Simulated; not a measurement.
# Mo4Se8Ga, r2SCAN: a self-consistent calculation at fixed positions

Program: an electronic-structure code (development build), plane waves with its own PAW datasets. The cell is a slab in vacuum. It was generated, and needn't be a real material.

## Input

Lengths are in Å, energies in eV and positions fractional. Keys for the starting density, mixing and convergence are left out.

```yaml
crystal:
  lattice:
    - [10.231972, 0.0, 0.0]
    - [0.135382, -7.466467, 0.0]
    - [0.0, 0.0, 19.14240347]
  atoms:
    - { symbol: Mo, position: [0.499095, 0.215222, 0.5536403] }
    - { symbol: Mo, position: [0.500137, 0.599245, 0.55595963] }
    - { symbol: Mo, position: [0.708296, 0.395011, 0.47313432] }
    - { symbol: Mo, position: [0.201747, 0.904284, 0.44651924] }
    - { symbol: Se, position: [0.749862, 0.664314, 0.55275531] }
    - { symbol: Se, position: [0.740235, 0.141572, 0.55102898] }
    - { symbol: Se, position: [0.974294, 0.895839, 0.46850771] }
    - { symbol: Se, position: [0.475323, 0.394613, 0.44404038] }
    - { symbol: Se, position: [0.24952, 0.691209, 0.55315717] }
    - { symbol: Se, position: [0.247689, 0.114497, 0.55434844] }
    - { symbol: Se, position: [0.475305, 0.895816, 0.46717872] }
    - { symbol: Se, position: [0.977004, 0.395066, 0.44819214] }
    - { symbol: Ga, position: [0.107331, 0.398179, 0.55237528] }
kpoints:
  mp_grid: { grid: [2, 3, 1], shift: [0.0, 0.0, 0.0] }
magnetization:
  spin_polarized: false
scf:
  occupations: { method: cold, width: 0.0497 }
  lower_state_search: "off"
hamiltonian:
  pseudopotentials: { kind: paw }
  xc: r2scan
efield:
  axis: 3
  dipole_correction: true
basis:
  ecutwfc: 500
```

## Result

- Free energy: -67480.0217 eV per cell, -5190.7709 eV per atom (its zero depends on the PAW datasets)
- Energy extrapolated to zero smearing: -67480.0185 eV per cell
- Valence electrons: 197
- k-points at the start of the run: 4
- Spin: not polarised

Electrons near each atom are the smooth valence density's integral over a sphere (radii in Å: Mo 1.40, Se 1.40, Ga 1.40). The spheres may overlap, only waves up to 11 Å⁻¹ are summed, and the values aren't ionic charges.

| Atom | Electrons |
|---|---|
| Mo 1 | 12.41 |
| Mo 2 | 12.33 |
| Mo 3 | 12.49 |
| Mo 4 | 12.37 |
| Se 5 | 14.92 |
| Se 6 | 15.04 |
| Se 7 | 14.89 |
| Se 8 | 15.13 |
| Se 9 | 14.99 |
| Se 10 | 15.00 |
| Se 11 | 14.90 |
| Se 12 | 14.93 |
| Ga 13 | 11.80 |

Long-wave Fourier components of the smooth valence density, as the integral over the cell of the density times exp(-iG·r), in electrons:

| h k l | d, Å | Re | Im |
|---|---|---|---|
| 0 0 1 | 19.142 | -185 | 10.4 |
| 1 0 0 | 10.230 | -16.6 | -7.70 |
| 0 0 2 | 9.571 | 153 | -18.3 |
| 1 0 1 | 9.023 | 16.1 | 0.54 |
| 1 0 -1 | 9.023 | 14.5 | 12.6 |
| 0 1 0 | 7.466 | -9.02 | -7.50 |
| 1 0 2 | 6.989 | -13.4 | 7.27 |
| 1 0 -2 | 6.989 | -10.1 | -14.2 |
| 0 1 1 | 6.956 | 8.53 | 4.83 |
| 0 1 -1 | 6.956 | 7.27 | 8.56 |
| 0 0 3 | 6.381 | -107 | 22.0 |
| 1 1 0 | 6.084 | 16.2 | -12.5 |
| 1 -1 0 | 5.980 | -6.75 | -19.8 |
| 0 1 2 | 5.887 | -6.12 | -1.00 |

This state isn't known to be the ground state.
